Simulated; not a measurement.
# Se3CrNb2, a composed functional: a self-consistent calculation at fixed positions

Program: an electronic-structure code (development build), plane waves with its own PAW datasets. The cell is a crystal's, with a point defect. It was generated, and needn't be a real material.

## Input

Lengths are in Å, energies in eV and positions fractional. Keys for the starting density, mixing and convergence are left out.

```yaml
crystal:
  lattice:
    - [0.076479, 3.518194, 0.007124]
    - [3.95737, -1.660537, 5.498815]
    - [3.237727, 0.055562, -5.633]
  atoms:
    - { symbol: Se, position: [0.644729, 0.242799, 0.94802] }
    - { symbol: Se, position: [0.35026, 0.765649, 0.00496] }
    - { symbol: Cr, position: [0.04546, 0.003642, 0.019659] }
    - { symbol: Se, position: [0.184087, 0.268251, 0.485914] }
    - { symbol: Nb, position: [0.295472, 0.511222, 0.328091] }
    - { symbol: Nb, position: [0.716386, 0.475485, 0.722038] }
kpoints:
  mp_grid: { grid: [4, 2, 2], shift: [0, 0, 0] }
magnetization:
  spin_polarized: false
scf:
  occupations: { method: fermi_dirac }
hamiltonian:
  pseudopotentials: { kind: paw }
  xc:
    exchange: pbe
    correlation: pbe
    exx: { coeff: 0.109, omega: 0.208 }
basis:
  ecutwfc: 420
```

## Result

The hybrid ran on the mesh above. Its free energy and density were then corrected to a 5×3×3 mesh, by adding the change that a PBE run showed between the two meshes.

- Free energy: -28889.9349 eV per cell, -4814.9892 eV per atom (its zero depends on the PAW datasets)
- Valence electrons: 88
- k-points at the start of the run: 12
- Spin: not polarised

Electrons near each atom are the smooth valence density's integral over a sphere (radii in Å: Se 1.40, Cr 1.40, Nb 1.40). The spheres may overlap, only waves up to 11 Å⁻¹ are summed, and the values aren't ionic charges.

| Atom | Electrons |
|---|---|
| Se 1 | 15.12 |
| Se 2 | 15.33 |
| Cr 3 | 13.46 |
| Se 4 | 15.67 |
| Nb 5 | 11.19 |
| Nb 6 | 11.54 |

Long-wave Fourier components of the smooth valence density, as its integral over the cell times exp(-iG·r), in electrons:

| h k l | d, Å | Re | Im |
|---|---|---|---|
| 0 1 0 | 6.202 | -8.68 | -15.6 |
| 0 0 1 | 5.927 | 18.9 | 2.49 |
| 0 1 -1 | 5.574 | 16.6 | 16.5 |
| 0 1 1 | 3.610 | 23.6 | 10.4 |
| 1 0 0 | 3.418 | -3.44 | -13.6 |
| 0 2 -1 | 3.373 | -3.58 | 1.41 |
| 1 -1 0 | 3.348 | 2.33 | 2.08 |
| 0 1 -2 | 3.239 | 11.7 | -2.37 |
| 1 -1 1 | 3.109 | -4.18 | -16.0 |
| 0 2 0 | 3.101 | -9.53 | 4.64 |
| 1 0 -1 | 3.071 | 9.63 | 11.8 |
| 0 0 2 | 2.964 | 29.1 | 8.65 |
| 1 0 1 | 2.862 | -22.5 | 4.89 |
| 0 2 -2 | 2.787 | -29.8 | 8.34 |

This state isn't known to be the ground state.
